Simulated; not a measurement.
# Br5K2Ti, PBE: a self-consistent calculation at fixed positions

Program: an electronic-structure code (development build), plane waves with its own PAW datasets. The cell is a crystal's, with a point defect. It was generated, and needn't be a real material.

## Input

Lengths are in Å, energies in eV and positions fractional. Keys for the starting density, mixing and convergence are left out.

```yaml
crystal:
  lattice:
    - [0.124939, 5.287918, 5.187158]
    - [5.173571, 0.158702, 5.153395]
    - [5.176951, 5.257536, 0.155321]
  atoms:
    - { symbol: Br, position: [0.737471, 0.25478, 0.295254] }
    - { symbol: Br, position: [0.212051, 0.809123, 0.215273] }
    - { symbol: Br, position: [0.214924, 0.771659, 0.764971] }
    - { symbol: Br, position: [0.265173, 0.217656, 0.718259] }
    - { symbol: Br, position: [0.746019, 0.812509, 0.186186] }
    - { symbol: K, position: [0.279895, 0.221058, 0.263756] }
    - { symbol: K, position: [0.718458, 0.759103, 0.781749] }
    - { symbol: Ti, position: [0.064013, 0.005181, 0.934997] }
kpoints:
  mp_grid: { grid: [3, 3, 3], shift: [0.5, 0.0, 0.0] }
magnetization:
  spin_polarized: false
scf:
  occupations: { method: fermi_dirac }
  lower_state_search: "off"
hamiltonian:
  pseudopotentials: { kind: paw }
  xc: pbe
total_charge: 1
basis:
  ecutwfc: 420
```

## Result

- Free energy: -19503.8506 eV per cell, -2437.9813 eV per atom (its zero depends on the PAW datasets)
- Energy extrapolated to zero smearing: -19503.8475 eV per cell
- Valence electrons: 64
- k-points at the start of the run: 14
- Spin: not polarised

Electrons near each atom are the smooth valence density's integral over a sphere (radii in Å: Br 1.40, K 1.40, Ti 1.40). The spheres may overlap, only waves up to 11 Å⁻¹ are summed, and the values aren't ionic charges.

| Atom | Electrons |
|---|---|
| Br 1 | 6.00 |
| Br 2 | 6.12 |
| Br 3 | 6.26 |
| Br 4 | 6.29 |
| Br 5 | 6.06 |
| K 6 | 7.79 |
| K 7 | 7.78 |
| Ti 8 | 11.56 |

Long-wave Fourier components of the smooth valence density, as its integral over the cell times exp(-iG·r), in electrons:

| h k l | d, Å | Re | Im |
|---|---|---|---|
| 1 1 1 | 6.095 | 11.1 | -5.61 |
| 1 0 0 | 5.901 | 7.84 | -8.95 |
| 0 0 1 | 5.854 | 11.3 | -1.48 |
| 0 1 0 | 5.851 | 17.8 | 4.65 |
| 1 0 1 | 5.190 | 11.8 | 1.89 |
| 0 1 1 | 5.111 | 0.22 | 8.86 |
| 1 1 0 | 5.089 | 0.30 | -3.71 |
| 2 1 1 | 3.701 | 15.3 | -6.64 |
| 1 1 2 | 3.686 | 15.1 | 5.16 |
| 1 2 1 | 3.648 | 9.05 | -0.51 |
| 1 -1 0 | 3.598 | 15.3 | -7.19 |
| 0 1 -1 | 3.569 | 16.7 | 4.51 |
| 1 0 -1 | 3.565 | 6.12 | -4.30 |
| 2 1 2 | 3.180 | 2.56 | 3.09 |

This state isn't known to be the ground state.
